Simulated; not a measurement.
# Ti4O6, PBE0: a self-consistent calculation at fixed positions

Program: an electronic-structure code (development build), plane waves with its own PAW datasets. The cell is strained, with displaced atoms. It was generated, and needn't be a real material.

## Input

Lengths are in Å, energies in eV and positions fractional. Keys for the starting density, mixing and convergence are left out.

```yaml
crystal:
  lattice:
    - [5.49641017, -0.042956, 0.03183332]
    - [2.97126956, 4.62592807, -0.01312042]
    - [3.01943459, 1.59215728, 4.27465702]
  atoms:
    - { symbol: Ti, position: [0.10245447, 0.09916321, 0.08273947] }
    - { symbol: Ti, position: [0.38371433, 0.41073492, 0.40735105] }
    - { symbol: Ti, position: [0.884722, 0.89112589, 0.91631727] }
    - { symbol: Ti, position: [0.60284211, 0.59284852, 0.62189493] }
    - { symbol: O, position: [0.71368517, 0.82549744, 0.22768803] }
    - { symbol: O, position: [0.2367386, 0.69120592, 0.82762868] }
    - { symbol: O, position: [0.82454873, 0.20659479, 0.70289608] }
    - { symbol: O, position: [0.30537, 0.17653506, 0.74905528] }
    - { symbol: O, position: [0.74790371, 0.33391378, 0.17609553] }
    - { symbol: O, position: [0.1937743, 0.76129414, 0.30773368] }
kpoints:
  mp_grid: { grid: [3, 3, 3], shift: [0, 0, 0] }
magnetization:
  spin_polarized: false
scf:
  occupations: { method: fermi_dirac, width: 0.0118 }
hamiltonian:
  pseudopotentials: { kind: paw }
  xc: pbe0
basis:
  ecutwfc: 420
```

## Result

The hybrid ran on the mesh above. Its free energy and density were then corrected to a 4×4×4 mesh, by adding the change that a PBE run showed between the two meshes.

- Free energy: -13388.6847 eV per cell, -1338.8685 eV per atom (its zero depends on the PAW datasets)
- Valence electrons: 84
- k-points at the start of the run: 14
- Spin: not polarised

Electrons near each atom are the smooth valence density's integral over a sphere (radii in Å: Ti 1.40, O 0.95). The spheres may overlap, only waves up to 11 Å⁻¹ are summed, and the values aren't ionic charges.

| Atom | Electrons |
|---|---|
| Ti 1 | 15.27 |
| Ti 2 | 14.68 |
| Ti 3 | 16.92 |
| Ti 4 | 13.26 |
| O 5 | 6.63 |
| O 6 | 6.23 |
| O 7 | 6.35 |
| O 8 | 6.48 |
| O 9 | 6.13 |
| O 10 | 6.31 |

Long-wave Fourier components of the smooth valence density, as its integral over the cell times exp(-iG·r), in electrons:

| h k l | d, Å | Re | Im |
|---|---|---|---|
| 1 1 1 | 4.577 | 1.32 | -0.71 |
| 0 1 0 | 4.357 | 1.25 | 1.11 |
| 1 0 0 | 4.312 | 1.72 | -0.07 |
| 0 0 1 | 4.268 | 3.85 | 1.45 |
| 1 0 1 | 3.831 | 18.5 | 1.50 |
| 0 1 1 | 3.778 | 20.1 | 1.87 |
| 1 1 0 | 3.756 | 18.2 | 1.27 |
| 1 2 1 | 2.745 | -28.2 | 1.60 |
| 2 1 1 | 2.743 | -30.7 | -0.07 |
| 1 1 2 | 2.728 | -28.0 | 2.36 |
| 1 -1 0 | 2.654 | 18.3 | 0.64 |
| 0 1 -1 | 2.625 | 15.9 | 0.53 |
| 1 0 -1 | 2.589 | 16.8 | 2.71 |
| 2 1 2 | 2.363 | 1.19 | -2.70 |

This state isn't known to be the ground state.
